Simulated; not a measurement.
# Tl2B2P6, PBE0: a self-consistent calculation at fixed positions

Program: an electronic-structure code (development build), plane waves with its own PAW datasets. The cell is a known structure type with other elements put in, at an estimated volume. It was generated, and needn't be a real material.

## Input

Lengths are in Å, energies in eV and positions fractional. Keys for the starting density, mixing and convergence are left out.

```yaml
crystal:
  lattice:
    - [5.682539, 0.0, 0.0]
    - [-2.841269, 4.92123, 0.0]
    - [-2.841269, 1.64041, 5.83259]
  atoms:
    - { symbol: Tl, position: [0.0, 0.0, 0.0] }
    - { symbol: Tl, position: [0.5, 0.5, 0.5] }
    - { symbol: B, position: [0.25, 0.75, 0.75] }
    - { symbol: B, position: [0.75, 0.25, 0.25] }
    - { symbol: P, position: [0.94064, 0.75, 0.75] }
    - { symbol: P, position: [0.25, 0.44064, 0.75] }
    - { symbol: P, position: [0.55936, 0.05936, 0.75] }
    - { symbol: P, position: [0.05936, 0.25, 0.25] }
    - { symbol: P, position: [0.75, 0.55936, 0.25] }
    - { symbol: P, position: [0.44064, 0.94064, 0.25] }
kpoints:
  mp_grid: { grid: [2, 2, 2], shift: [0, 0, 0] }
magnetization:
  spin_polarized: false
scf:
  occupations: { method: fermi_dirac }
hamiltonian:
  pseudopotentials: { kind: paw }
  xc: pbe0
basis:
  ecutwfc: 420
```

## Result

The hybrid ran on the mesh above. Its free energy and density were then corrected to a 4×4×3 mesh, by adding the change that a PBE run showed between the two meshes.

- Free energy: -27727.4223 eV per cell, -2772.7422 eV per atom (its zero depends on the PAW datasets)
- Valence electrons: 62
- k-points at the start of the run: 4
- Spin: not polarised

Electrons near each atom are the smooth valence density's integral over a sphere (radii in Å: Tl 1.40, B 1.15, P 1.39). The spheres may overlap, only waves up to 11 Å⁻¹ are summed, and the values aren't ionic charges.

| Atom | Electrons |
|---|---|
| Tl 1 | 11.86 |
| Tl 2 | 11.86 |
| B 3 | 3.65 |
| B 4 | 3.65 |
| P 5 | 4.87 |
| P 6 | 4.87 |
| P 7 | 4.87 |
| P 8 | 4.87 |
| P 9 | 4.87 |
| P 10 | 4.87 |

Long-wave Fourier components of the smooth valence density, as its integral over the cell times exp(-iG·r), in electrons:

| h k l | d, Å | Re | Im |
|---|---|---|---|
| 1 0 -1 | 4.289 | 12.6 | 0.00 |
| 1 -1 0 | 4.289 | 12.6 | 0.00 |
| 0 1 1 | 4.289 | 12.6 | 0.00 |
| 0 1 -1 | 3.269 | 19.3 | 0.00 |
| 1 -1 -2 | 3.269 | 19.3 | 0.00 |
| 1 0 1 | 3.269 | 19.3 | 0.00 |
| 0 0 2 | 2.916 | 0.87 | 0.00 |
| 1 1 0 | 2.841 | 11.1 | 0.00 |
| 1 -2 -1 | 2.841 | 11.1 | 0.00 |
| 2 -1 -1 | 2.841 | 11.1 | 0.00 |
| 1 1 -1 | 2.554 | 5.88 | 0.00 |
| 1 -2 -2 | 2.554 | 5.89 | 0.00 |
| 1 1 1 | 2.554 | -5.88 | 0.00 |
| 1 -2 0 | 2.554 | -5.88 | 0.00 |

This state isn't known to be the ground state.
